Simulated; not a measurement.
# Au2B6Re2, r2SCAN: a self-consistent calculation at fixed positions

Program: an electronic-structure code (development build), plane waves with its own PAW datasets. The cell is a known structure type with other elements put in, then strained and with its atoms displaced. It was generated, and needn't be a real material.

## Input

Lengths are in Å, energies in eV and positions fractional. Keys for the starting density, mixing and convergence are left out.

```yaml
crystal:
  lattice:
    - [4.960033, 0.066424, 0.019388]
    - [-2.422492, 4.252936, 0.051274]
    - [0.019434, 0.070566, 5.037879]
  atoms:
    - { symbol: Au, position: [0.304919, 0.66924, 0.236533] }
    - { symbol: Au, position: [0.676668, 0.352795, 0.758811] }
    - { symbol: B, position: [0.796579, 0.564874, 0.259391] }
    - { symbol: B, position: [0.223567, 0.758048, 0.761674] }
    - { symbol: B, position: [0.471774, 0.227187, 0.261815] }
    - { symbol: B, position: [0.233109, 0.434428, 0.777196] }
    - { symbol: B, position: [0.762189, 0.233604, 0.260085] }
    - { symbol: B, position: [0.534358, 0.773526, 0.744249] }
    - { symbol: Re, position: [0.996835, 0.005529, 0.007008] }
    - { symbol: Re, position: [0.012638, 0.997134, 0.48896] }
kpoints:
  mp_grid: { grid: [4, 4, 4], shift: [0.0, 0.5, 0.0] }
magnetization:
  spin_polarized: false
scf:
  occupations: { method: fermi_dirac, width: 0.0385 }
  lower_state_search: "off"
hamiltonian:
  pseudopotentials: { kind: paw }
  xc: r2scan
basis:
  ecutwfc: 500
```

## Result

- Free energy: -49017.5776 eV per cell, -4901.7578 eV per atom (its zero depends on the PAW datasets)
- Energy extrapolated to zero smearing: -49017.5638 eV per cell
- Valence electrons: 86
- k-points at the start of the run: 32
- Spin: not polarised

Electrons near each atom are the smooth valence density's integral over a sphere (radii in Å: Au 1.40, B 1.15, Re 1.40). The spheres may overlap, only waves up to 11 Å⁻¹ are summed, and the values aren't ionic charges.

| Atom | Electrons |
|---|---|
| Au 1 | 17.94 |
| Au 2 | 17.89 |
| B 3 | 3.45 |
| B 4 | 3.45 |
| B 5 | 3.49 |
| B 6 | 3.40 |
| B 7 | 3.64 |
| B 8 | 3.37 |
| Re 9 | 14.06 |
| Re 10 | 14.02 |

Long-wave Fourier components of the smooth valence density, as its integral over the cell times exp(-iG·r), in electrons:

| h k l | d, Å | Re | Im |
|---|---|---|---|
| 0 0 1 | 5.036 | 2.23 | -1.37 |
| 1 0 0 | 4.342 | 7.68 | -1.29 |
| 0 1 0 | 4.284 | 3.10 | 0.90 |
| 1 -1 0 | 4.243 | 2.51 | -2.72 |
| 1 0 1 | 3.322 | -18.0 | -2.63 |
| 0 1 1 | 3.309 | 14.8 | -2.58 |
| 1 -1 -1 | 3.257 | -15.8 | -0.04 |
| 1 0 -1 | 3.256 | 16.9 | 2.45 |
| 1 -1 1 | 3.232 | 14.0 | 3.87 |
| 0 1 -1 | 3.219 | -16.9 | 2.56 |
| 0 0 2 | 2.518 | -12.4 | 0.67 |
| 1 1 0 | 2.504 | 32.6 | -0.46 |
| 2 -1 0 | 2.479 | 32.6 | 2.42 |
| 1 -2 0 | 2.447 | 31.6 | 3.58 |

This state isn't known to be the ground state.
